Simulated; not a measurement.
# Sn12Co4, r2SCAN: a self-consistent calculation at fixed positions

Program: an electronic-structure code (development build), plane waves with its own PAW datasets. The cell is a known structure type with other elements put in, then strained and with its atoms displaced. It was generated, and needn't be a real material.

## Input

Lengths are in Å, energies in eV and positions fractional. Keys for the starting density, mixing and convergence are left out.

```yaml
crystal:
  lattice:
    - [6.674894, -0.007215, 0.011534]
    - [-0.007215, 6.736506, 0.004984]
    - [0.011906, 0.005145, 7.003757]
  atoms:
    - { symbol: Sn, position: [0.151027, 0.150634, 0.256972] }
    - { symbol: Sn, position: [0.353191, 0.64952, 0.750176] }
    - { symbol: Sn, position: [0.838749, 0.849994, 0.248095] }
    - { symbol: Sn, position: [0.646353, 0.343891, 0.754289] }
    - { symbol: Sn, position: [0.642697, 0.354729, 0.240219] }
    - { symbol: Sn, position: [0.84169, 0.844989, 0.746003] }
    - { symbol: Sn, position: [0.339356, 0.648415, 0.254625] }
    - { symbol: Sn, position: [0.147341, 0.151625, 0.74468] }
    - { symbol: Co, position: [0.346696, 0.347814, 0.004091] }
    - { symbol: Co, position: [0.156955, 0.846855, 0.496995] }
    - { symbol: Co, position: [0.654598, 0.653736, 0.003148] }
    - { symbol: Co, position: [0.846234, 0.153634, 0.498699] }
    - { symbol: Sn, position: [0.990483, 0.495528, 0.993047] }
    - { symbol: Sn, position: [0.99769, 0.501454, 0.50628] }
    - { symbol: Sn, position: [0.498111, 0.002872, 0.504485] }
    - { symbol: Sn, position: [0.497491, 0.999961, 0.000557] }
kpoints:
  mp_grid: { grid: [3, 3, 3], shift: [0.0, 0.5, 0.0] }
magnetization:
  spin_polarized: false
scf:
  occupations: { method: fermi_dirac, width: 0.1262 }
  lower_state_search: "off"
hamiltonian:
  pseudopotentials: { kind: paw }
  xc: r2scan
basis:
  ecutwfc: 500
```

## Result

- Free energy: -92983.6869 eV per cell, -5811.4804 eV per atom (its zero depends on the PAW datasets)
- Energy extrapolated to zero smearing: -92983.3618 eV per cell
- Valence electrons: 236
- k-points at the start of the run: 14
- Spin: not polarised

Electrons near each atom are the smooth valence density's integral over a sphere (radii in Å: Sn 1.40, Co 1.39). The spheres may overlap, only waves up to 11 Å⁻¹ are summed, and the values aren't ionic charges.

| Atom | Electrons |
|---|---|
| Sn 1 | 12.38 |
| Sn 2 | 12.37 |
| Sn 3 | 12.36 |
| Sn 4 | 12.39 |
| Sn 5 | 12.40 |
| Sn 6 | 12.37 |
| Sn 7 | 12.38 |
| Sn 8 | 12.37 |
| Co 9 | 17.01 |
| Co 10 | 17.03 |
| Co 11 | 17.08 |
| Co 12 | 16.98 |
| Sn 13 | 12.42 |
| Sn 14 | 12.42 |
| Sn 15 | 12.44 |
| Sn 16 | 12.42 |

Long-wave Fourier components of the smooth valence density, as its integral over the cell times exp(-iG·r), in electrons:

| h k l | d, Å | Re | Im |
|---|---|---|---|
| 0 0 1 | 7.004 | -0.37 | 0.20 |
| 0 1 0 | 6.737 | -0.56 | -0.42 |
| 1 0 0 | 6.675 | -1.60 | 0.57 |
| 0 1 1 | 4.859 | -35.1 | -0.72 |
| 0 1 -1 | 4.852 | -35.7 | -0.39 |
| 1 0 1 | 4.840 | -35.9 | 2.88 |
| 1 0 -1 | 4.824 | -34.0 | 1.70 |
| 1 -1 0 | 4.747 | 5.92 | -0.04 |
| 1 1 0 | 4.736 | 4.34 | -0.46 |
| 1 -1 1 | 3.932 | 37.3 | -2.80 |
| 1 1 1 | 3.930 | -36.8 | -1.18 |
| 1 -1 -1 | 3.927 | 38.1 | 0.58 |
| 1 1 -1 | 3.917 | -38.1 | 1.16 |
| 0 0 2 | 3.502 | 17.8 | -1.59 |

This state isn't known to be the ground state.
